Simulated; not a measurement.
# Co6Ge6Ho, r2SCAN: a self-consistent calculation at fixed positions

Program: an electronic-structure code (development build), plane waves with its own PAW datasets. The cell is a known structure type with other elements put in, at an estimated volume. It was generated, and needn't be a real material.

## Input

Lengths are in Å, energies in eV and positions fractional. Keys for the starting density, mixing and convergence are left out.

```yaml
crystal:
  lattice:
    - [5.145069, 0.0, 0.0]
    - [-2.572535, 4.455765, 0.0]
    - [0.0, 0.0, 7.877623]
  atoms:
    - { symbol: Co, position: [0.5, 0.0, 0.2498] }
    - { symbol: Co, position: [0.5, 0.5, 0.2498] }
    - { symbol: Co, position: [0.0, 0.5, 0.2498] }
    - { symbol: Co, position: [0.0, 0.5, 0.7502] }
    - { symbol: Co, position: [0.5, 0.5, 0.7502] }
    - { symbol: Co, position: [0.5, 0.0, 0.7502] }
    - { symbol: Ge, position: [0.0, 0.0, 0.3343] }
    - { symbol: Ge, position: [0.0, 0.0, 0.6657] }
    - { symbol: Ge, position: [0.3333, 0.6667, 0.5] }
    - { symbol: Ge, position: [0.6666, 0.3333, 0.5] }
    - { symbol: Ho, position: [0.0, 0.0, 0.0] }
    - { symbol: Ge, position: [0.3333, 0.6667, 0.0] }
    - { symbol: Ge, position: [0.6666, 0.3333, 0.0] }
kpoints:
  mp_grid: { grid: [4, 4, 3], shift: [0.0, 0.0, 0.5] }
magnetization:
  spin_polarized: false
scf:
  occupations: { method: fermi_dirac, width: 0.0272 }
  lower_state_search: standard
hamiltonian:
  pseudopotentials: { kind: paw }
  xc: r2scan
basis:
  ecutwfc: 500
```

## Result

- Free energy: -67936.5054 eV per cell, -5225.8850 eV per atom (its zero depends on the PAW datasets)
- Energy extrapolated to zero smearing: -67936.4624 eV per cell
- Valence electrons: 207
- k-points at the start of the run: 26 (the crystal's symmetry wasn't imposed)
- Spin: not polarised

Electrons near each atom are the smooth valence density's integral over a sphere (radii in Å: Co 1.39, Ge 1.40, Ho 1.40). The spheres may overlap, only waves up to 11 Å⁻¹ are summed, and the values aren't ionic charges.

| Atom | Electrons |
|---|---|
| Co 1 | 17.03 |
| Co 2 | 17.03 |
| Co 3 | 17.03 |
| Co 4 | 17.03 |
| Co 5 | 17.03 |
| Co 6 | 17.03 |
| Ge 7 | 13.10 |
| Ge 8 | 13.10 |
| Ge 9 | 13.19 |
| Ge 10 | 13.19 |
| Ho 11 | 19.18 |
| Ge 12 | 13.34 |
| Ge 13 | 13.34 |

Long-wave Fourier components of the smooth valence density, as its integral over the cell times exp(-iG·r), in electrons:

| h k l | d, Å | Re | Im |
|---|---|---|---|
| 0 0 1 | 7.878 | 6.31 | 0.00 |
| 0 1 0 | 4.456 | -12.6 | 0.00 |
| 1 -1 0 | 4.456 | -12.6 | -0.01 |
| 1 0 0 | 4.456 | -12.6 | -0.01 |
| 0 0 2 | 3.939 | -36.0 | 0.00 |
| 0 1 1 | 3.878 | 4.61 | 0.00 |
| 0 1 -1 | 3.878 | 4.61 | 0.00 |
| 1 -1 1 | 3.878 | 4.60 | 0.00 |
| 1 -1 -1 | 3.878 | 4.60 | 0.00 |
| 1 0 1 | 3.878 | 4.60 | 0.00 |
| 1 0 -1 | 3.878 | 4.60 | 0.00 |
| 0 1 2 | 2.951 | 9.93 | 0.00 |
| 0 1 -2 | 2.951 | 9.95 | 0.00 |
| 1 -1 2 | 2.951 | 9.93 | -0.01 |

This state isn't known to be the ground state.
